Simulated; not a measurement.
# F6CrHg, r2SCAN +U: a self-consistent calculation at fixed positions

Program: an electronic-structure code (development build), plane waves with its own PAW datasets. The cell is strained, with displaced atoms. It was generated, and needn't be a real material.

## Input

Lengths are in Å, energies in eV and positions fractional. Keys for the starting density, mixing and convergence are left out.

```yaml
crystal:
  lattice:
    - [5.305082, -0.031531, 0.027772]
    - [-2.679848, 4.379192, 0.109195]
    - [0.043957, -2.777163, 4.702155]
  atoms:
    - { symbol: F, position: [0.241807, 0.865827, 0.781287] }
    - { symbol: F, position: [0.918194, 0.161665, 0.779702] }
    - { symbol: F, position: [0.6217, 0.550516, 0.792883] }
    - { symbol: F, position: [0.758834, 0.133975, 0.210752] }
    - { symbol: F, position: [0.079778, 0.831514, 0.206485] }
    - { symbol: F, position: [0.382683, 0.460386, 0.214257] }
    - { symbol: Cr, position: [0.011406, 0.004913, 0.00851] }
    - { symbol: Hg, position: [0.50689, 0.010903, 0.503104] }
kpoints:
  mp_grid: { grid: [4, 5, 4], shift: [0.0, 0.0, 0.0] }
magnetization:
  spin_polarized: true
scf:
  occupations: { method: tetrahedron }
hamiltonian:
  pseudopotentials: { kind: paw }
  xc: r2scan
  hubbard:
    projectors: all-electron-ortho-atomic
    sites: [{ species: Cr, l: d, u_eff: 5.14 }]
basis:
  ecutwfc: 500
```

## Result

- Free energy: -22065.9172 eV per cell, -2758.2396 eV per atom (its zero depends on the PAW datasets)
- Valence electrons: 76
- k-points at the start of the run: 42
- Spin: collinear
- Total spin moment of the cell: about 2.0 μB

Electrons near each atom are the smooth valence density's integral over a sphere (radii in Å: F 0.96, Cr 1.40, Hg 1.40). The spheres may overlap, only waves up to 11 Å⁻¹ are summed, and the values aren't ionic charges. The spin moments are the program's own, from other spheres that don't overlap.

| Atom | Electrons | Spin moment, μB |
|---|---|---|
| F 1 | 6.71 | -0.13 |
| F 2 | 6.71 | -0.09 |
| F 3 | 6.70 | -0.10 |
| F 4 | 6.71 | -0.14 |
| F 5 | 6.74 | -0.08 |
| F 6 | 6.71 | -0.08 |
| Cr 7 | 14.21 | 2.23 |
| Hg 8 | 18.33 | -0.22 |

Eigenvalues of the Hubbard occupation matrices (spin up; spin down):

- Cr 7 3d: 0.23 0.26 0.89 0.94 0.96; 0.07 0.07 0.08 0.18 0.20

Long-wave Fourier components of the smooth valence density, as its integral over the cell times exp(-iG·r), in electrons:

| h k l | d, Å | Re | Im |
|---|---|---|---|
| 0 0 1 | 4.778 | 4.11 | -0.14 |
| 1 -1 0 | 4.368 | -1.89 | -0.57 |
| 1 0 0 | 4.347 | -2.12 | 0.09 |
| 0 1 -1 | 4.106 | -2.10 | 0.90 |
| 0 1 0 | 3.820 | 27.3 | -0.78 |
| 1 -1 1 | 3.812 | 27.3 | -1.09 |
| 1 0 -1 | 3.751 | 26.9 | -0.48 |
| 1 0 1 | 2.859 | 19.2 | -1.43 |
| 1 -1 -1 | 2.844 | 19.8 | 0.19 |
| 0 1 -2 | 2.695 | 18.3 | 1.13 |
| 2 -1 0 | 2.652 | 3.78 | -1.09 |
| 1 -2 1 | 2.562 | 4.97 | 0.04 |
| 1 1 -1 | 2.535 | 4.58 | -1.05 |
| 0 1 1 | 2.459 | -3.69 | 0.97 |

This state isn't known to be the ground state.
